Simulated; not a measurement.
# SmSn3, a composed functional: a self-consistent calculation at fixed positions

Program: an electronic-structure code (development build), plane waves with its own PAW datasets. The cell is a known structure type with other elements put in, at an estimated volume. It was generated, and needn't be a real material.

## Input

Lengths are in Å, energies in eV and positions fractional. Keys for the starting density, mixing and convergence are left out.

```yaml
crystal:
  lattice:
    - [4.703462, 0.0, 0.0]
    - [0.0, 4.703462, 0.0]
    - [0.0, 0.0, 4.703462]
  atoms:
    - { symbol: Sm, position: [0.0, 0.0, 0.0] }
    - { symbol: Sn, position: [0.0, 0.5, 0.5] }
    - { symbol: Sn, position: [0.5, 0.0, 0.5] }
    - { symbol: Sn, position: [0.5, 0.5, 0.0] }
kpoints:
  mp_grid: { grid: [4, 4, 4], shift: [0.0, 0.0, 0.0] }
magnetization:
  spin_polarized: false
scf:
  occupations: { method: fermi_dirac, width: 0.0115 }
  lower_state_search: "off"
hamiltonian:
  pseudopotentials: { kind: paw }
  xc: { exchange: { rpw86: 0.26, b88: 0.74 }, correlation: vwn5 }
basis:
  ecutwfc: 420
```

## Result

- Free energy: -26678.0724 eV per cell, -6669.5181 eV per atom (its zero depends on the PAW datasets)
- Energy extrapolated to zero smearing: -26678.0705 eV per cell
- Valence electrons: 58
- k-points at the start of the run: 10
- Spin: not polarised

Electrons near each atom are the smooth valence density's integral over a sphere (radii in Å: Sm 1.40, Sn 1.40). The spheres may overlap, only waves up to 11 Å⁻¹ are summed, and the values aren't ionic charges.

| Atom | Electrons |
|---|---|
| Sm 1 | 13.79 |
| Sn 2 | 12.29 |
| Sn 3 | 12.29 |
| Sn 4 | 12.29 |

Long-wave Fourier components of the smooth valence density, as its integral over the cell times exp(-iG·r), in electrons:

| h k l | d, Å | Re | Im |
|---|---|---|---|
| 0 0 1 | 4.704 | 1.11 | 0.00 |
| 0 1 0 | 4.704 | 1.11 | 0.00 |
| 1 0 0 | 4.704 | 1.11 | 0.00 |
| 0 1 1 | 3.326 | 0.60 | 0.00 |
| 0 1 -1 | 3.326 | 0.60 | 0.00 |
| 1 0 1 | 3.326 | 0.60 | 0.00 |
| 1 0 -1 | 3.326 | 0.60 | 0.00 |
| 1 1 0 | 3.326 | 0.60 | 0.00 |
| 1 -1 0 | 3.326 | 0.60 | 0.00 |
| 1 1 1 | 2.716 | 30.2 | 0.00 |
| 1 1 -1 | 2.716 | 30.2 | 0.00 |
| 1 -1 1 | 2.716 | 30.2 | 0.00 |
| 1 -1 -1 | 2.716 | 30.2 | 0.00 |
| 0 0 2 | 2.352 | 25.7 | 0.00 |

A later search on this cell and these settings reached a state 23 meV per atom lower, so the state above isn't the ground state.
